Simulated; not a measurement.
# Al4CoLi, r2SCAN: a self-consistent calculation at fixed positions

Program: an electronic-structure code (development build), plane waves with its own PAW datasets. The cell is a known structure type with other elements put in, at an estimated volume. It was generated, and needn't be a real material.

## Input

Lengths are in Å, energies in eV and positions fractional. Keys for the starting density, mixing and convergence are left out.

```yaml
crystal:
  lattice:
    - [3.925293, 0.0, 0.0]
    - [-1.962646, 3.399404, 0.0]
    - [0.0, 0.0, 6.248388]
  atoms:
    - { symbol: Al, position: [0.6667, 0.3333, 0.22249] }
    - { symbol: Al, position: [0.6666, 0.3333, 0.77751] }
    - { symbol: Al, position: [0.3333, 0.6667, 0.30839] }
    - { symbol: Al, position: [0.3334, 0.6667, 0.69161] }
    - { symbol: Co, position: [0.0, 0.0, 0.0] }
    - { symbol: Li, position: [0.0, 0.0, 0.5] }
kpoints:
  mp_grid: { grid: [5, 5, 3], shift: [0.0, 0.0, 0.0] }
magnetization:
  spin_polarized: false
scf:
  occupations: { method: fermi_dirac }
  lower_state_search: "off"
hamiltonian:
  pseudopotentials: { kind: paw }
  xc: r2scan
basis:
  ecutwfc: 500
```

## Result

- Free energy: -7495.2962 eV per cell, -1249.2160 eV per atom (its zero depends on the PAW datasets)
- Energy extrapolated to zero smearing: -7495.2472 eV per cell
- Valence electrons: 32
- k-points at the start of the run: 24
- Spin: not polarised

Electrons near each atom are the smooth valence density's integral over a sphere (radii in Å: Al 1.40, Co 1.39, Li 1.40). The spheres may overlap, only waves up to 11 Å⁻¹ are summed, and the values aren't ionic charges.

| Atom | Electrons |
|---|---|
| Al 1 | 2.53 |
| Al 2 | 2.53 |
| Al 3 | 2.58 |
| Al 4 | 2.58 |
| Co 5 | 16.49 |
| Li 6 | 3.20 |

Long-wave Fourier components of the smooth valence density, as its integral over the cell times exp(-iG·r), in electrons:

| h k l | d, Å | Re | Im |
|---|---|---|---|
| 0 0 1 | 6.248 | 12.4 | 0.00 |
| 0 1 0 | 3.399 | 13.8 | 0.02 |
| 1 0 0 | 3.399 | 13.8 | -0.02 |
| 1 -1 0 | 3.399 | 13.8 | 0.02 |
| 0 0 2 | 3.124 | 12.7 | 0.00 |
| 0 1 1 | 2.986 | 10.9 | -0.48 |
| 0 1 -1 | 2.986 | 10.9 | -0.48 |
| 1 0 1 | 2.986 | 10.9 | 0.48 |
| 1 0 -1 | 2.986 | 10.9 | 0.48 |
| 1 -1 1 | 2.986 | 10.9 | -0.48 |
| 1 -1 -1 | 2.986 | 10.9 | -0.48 |
| 0 1 2 | 2.300 | 12.3 | 0.04 |
| 0 1 -2 | 2.300 | 12.3 | 0.04 |
| 1 0 2 | 2.300 | 12.3 | -0.04 |

This state isn't known to be the ground state.
